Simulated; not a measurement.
# TbHg2, LDA: a self-consistent calculation at fixed positions

Program: an electronic-structure code (development build), plane waves with its own PAW datasets. The cell is a known structure type with other elements put in, at an estimated volume. It was generated, and needn't be a real material.

## Input

Lengths are in Å, energies in eV and positions fractional. Keys for the starting density, mixing and convergence are left out.

```yaml
crystal:
  lattice:
    - [1.76366742, 3.05477215, 0.0]
    - [-3.52734703, 0.0, 0.0]
    - [0.0, 0.0, 6.73872872]
  atoms:
    - { symbol: Tb, position: [0.0, 0.0, 0.0], spin: 6, spin_axis: [1.0, 0.0, 0.0] }
    - { symbol: Hg, position: [0.3333, 0.6666, 0.3049] }
    - { symbol: Hg, position: [0.6667, 0.3334, 0.6951] }
kpoints:
  mp_grid: { grid: [6, 6, 3], shift: [0.0, 0.0, 0.0] }
magnetization:
  noncollinear: true
  spin_orbit: false
  spin_spiral: { q: [0.0, 0.0, 0.0] }
scf:
  occupations: { method: fermi_dirac, width: 0.0141 }
hamiltonian:
  pseudopotentials: { kind: paw }
  xc: lda
basis:
  ecutwfc: 420
```

## Result

- Free energy: -36779.0914 eV per cell, -12259.6971 eV per atom (its zero depends on the PAW datasets)
- Energy extrapolated to zero smearing: -36779.0883 eV per cell
- Valence electrons: 59
- k-points at the start of the run: 34
- Spin: spinor wavefunctions

Electrons near each atom are the smooth valence density's integral over a sphere (radii in Å: Tb 1.40, Hg 1.40). The spheres may overlap, only waves up to 11 Å⁻¹ are summed, and the values aren't ionic charges. The spin moments are the program's own, under a smooth weight round each atom that overlaps its neighbours', so an atom can show some of a neighbour's spin and they needn't add up to the total. Each is in the spiral's frame at its atom.

| Atom | Electrons | Spin moment (x, y, z), μB |
|---|---|---|
| Tb 1 | 16.93 | 5.64, 0.00, 0.00 |
| Hg 2 | 18.66 | 0.01, 0.00, 0.00 |
| Hg 3 | 18.66 | 0.01, 0.00, 0.00 |

Long-wave Fourier components of the smooth valence density, as its integral over the cell times exp(-iG·r), in electrons:

| h k l | d, Å | Re | Im |
|---|---|---|---|
| 0 0 1 | 6.739 | 4.62 | 0.00 |
| 0 0 2 | 3.369 | -8.58 | 0.00 |
| 0 1 0 | 3.055 | -1.02 | 0.00 |
| 1 0 0 | 3.055 | -1.01 | 0.00 |
| 1 -1 0 | 3.055 | -1.01 | 0.00 |
| 0 1 1 | 2.782 | 33.7 | 0.00 |
| 0 1 -1 | 2.782 | -4.29 | 0.00 |
| 1 0 1 | 2.782 | -4.30 | 0.00 |
| 1 0 -1 | 2.782 | 33.7 | 0.00 |
| 1 -1 1 | 2.782 | 33.7 | 0.00 |
| 1 -1 -1 | 2.782 | -4.30 | 0.00 |
| 0 1 2 | 2.263 | 6.03 | 0.00 |
| 0 1 -2 | 2.263 | 26.1 | 0.00 |
| 1 0 2 | 2.263 | 26.1 | 0.00 |

This state isn't known to be the ground state. An open f shell has many self-consistent states, and a run often ends in a higher one.
